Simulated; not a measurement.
# Er2Co2AlC, PBE: a self-consistent calculation at fixed positions

Program: an electronic-structure code (development build), plane waves with its own PAW datasets. The cell is a known structure type with other elements put in, at an estimated volume. It was generated, and needn't be a real material.

## Input

Lengths are in Å, energies in eV and positions fractional. Keys for the starting density, mixing and convergence are left out.

```yaml
crystal:
  lattice:
    - [-1.997192, 2.919392, 4.339398]
    - [3.994384, 0.0, 0.0]
    - [1.997192, 2.919392, -4.339398]
  atoms:
    - { symbol: Er, position: [0.18923, 0.68923, 0.81077] }
    - { symbol: Er, position: [0.81077, 0.31077, 0.18923] }
    - { symbol: Co, position: [0.29332, 0.0, 0.29332] }
    - { symbol: Co, position: [0.70668, 0.0, 0.70668] }
    - { symbol: Al, position: [0.5, 0.5, 0.5] }
    - { symbol: C, position: [0.0, 0.0, 0.0] }
kpoints:
  mp_grid: { grid: [4, 5, 4], shift: [0.0, 0.0, 0.0] }
magnetization:
  spin_polarized: false
scf:
  occupations: { method: fermi_dirac }
  lower_state_search: "off"
hamiltonian:
  pseudopotentials: { kind: paw }
  xc: pbe
basis:
  ecutwfc: 420
```

## Result

- Free energy: -35214.9092 eV per cell, -5869.1515 eV per atom (its zero depends on the PAW datasets)
- Energy extrapolated to zero smearing: -35214.3294 eV per cell
- Valence electrons: 85
- k-points at the start of the run: 27
- Spin: not polarised

Electrons near each atom are the smooth valence density's integral over a sphere (radii in Å: Er 1.40, Co 1.39, Al 1.40, C 1.06). The spheres may overlap, only waves up to 11 Å⁻¹ are summed, and the values aren't ionic charges.

| Atom | Electrons |
|---|---|
| Er 1 | 20.03 |
| Er 2 | 20.03 |
| Co 3 | 17.45 |
| Co 4 | 17.45 |
| Al 5 | 2.49 |
| C 6 | 4.15 |

Long-wave Fourier components of the smooth valence density, as its integral over the cell times exp(-iG·r), in electrons:

| h k l | d, Å | Re | Im |
|---|---|---|---|
| 0 0 1 | 4.845 | 7.14 | 0.00 |
| 1 0 0 | 4.845 | 7.14 | 0.00 |
| 1 0 -1 | 4.339 | 8.55 | 0.00 |
| 0 1 0 | 3.628 | 17.3 | 0.00 |
| 1 -1 -1 | 3.628 | 17.3 | 0.00 |
| 0 1 1 | 3.297 | -34.6 | 0.00 |
| 1 -1 0 | 3.297 | -34.6 | 0.00 |
| 1 0 1 | 2.919 | 10.1 | 0.00 |
| 0 1 -1 | 2.625 | 15.2 | 0.00 |
| 1 1 0 | 2.625 | 15.2 | 0.00 |
| 1 -1 -2 | 2.625 | 15.2 | 0.00 |
| 2 -1 -1 | 2.625 | 15.2 | 0.00 |
| 1 0 -2 | 2.592 | -28.4 | 0.00 |
| 2 0 -1 | 2.592 | -28.4 | 0.00 |

This state isn't known to be the ground state.
